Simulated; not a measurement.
# HfCo2Sn, PBE: a self-consistent calculation at fixed positions

Program: an electronic-structure code (development build), plane waves with its own PAW datasets. The cell is strained, with displaced atoms. It was generated, and needn't be a real material.

## Input

Lengths are in Å, energies in eV and positions fractional. Keys for the starting density, mixing and convergence are left out.

```yaml
crystal:
  lattice:
    - [0.044431, 3.196828, 3.160634]
    - [3.152539, 0.073648, 3.131417]
    - [3.11454, 3.129612, 0.111647]
  atoms:
    - { symbol: Hf, position: [0.017829, 0.011193, 0.965643] }
    - { symbol: Co, position: [0.236271, 0.296408, 0.215029] }
    - { symbol: Co, position: [0.710924, 0.796586, 0.74387] }
    - { symbol: Sn, position: [0.608104, 0.466973, 0.563158] }
kpoints:
  mp_grid: { grid: [5, 5, 5], shift: [0.0, 0.0, 0.0] }
magnetization:
  spin_polarized: false
scf:
  occupations: { method: fermi_dirac }
  lower_state_search: "off"
hamiltonian:
  pseudopotentials: { kind: paw }
  xc: pbe
basis:
  ecutwfc: 420
```

## Result

- Free energy: -31996.7373 eV per cell, -7999.1843 eV per atom (its zero depends on the PAW datasets)
- Energy extrapolated to zero smearing: -31996.6610 eV per cell
- Valence electrons: 74
- k-points at the start of the run: 63
- Spin: not polarised

Electrons near each atom are the smooth valence density's integral over a sphere (radii in Å: Hf 1.40, Co 1.39, Sn 1.40). The spheres may overlap, only waves up to 11 Å⁻¹ are summed, and the values aren't ionic charges.

| Atom | Electrons |
|---|---|
| Hf 1 | 24.31 |
| Co 2 | 17.13 |
| Co 3 | 17.05 |
| Sn 4 | 12.88 |

Long-wave Fourier components of the smooth valence density, as the integral over the cell of the density times exp(-iG·r), in electrons:

| h k l | d, Å | Re | Im |
|---|---|---|---|
| 1 1 1 | 3.679 | 13.1 | 7.96 |
| 1 0 0 | 3.609 | 9.79 | 3.37 |
| 0 1 0 | 3.564 | 10.1 | -3.28 |
| 0 0 1 | 3.506 | 12.6 | 7.99 |
| 1 0 1 | 3.124 | -2.99 | -13.2 |
| 0 1 1 | 3.111 | 0.55 | 5.21 |
| 1 1 0 | 3.087 | -0.54 | -3.80 |
| 2 1 1 | 2.247 | 34.5 | -3.49 |
| 1 2 1 | 2.221 | 38.2 | -10.1 |
| 1 1 2 | 2.205 | 35.3 | 0.47 |
| 1 -1 0 | 2.203 | 35.6 | 4.06 |
| 1 0 -1 | 2.163 | 38.1 | -5.10 |
| 0 1 -1 | 2.148 | 35.7 | -8.76 |
| 2 1 2 | 1.910 | 13.6 | 6.20 |

This state isn't known to be the ground state. Spin polarisation was switched off, and a magnetic state may lie much lower.
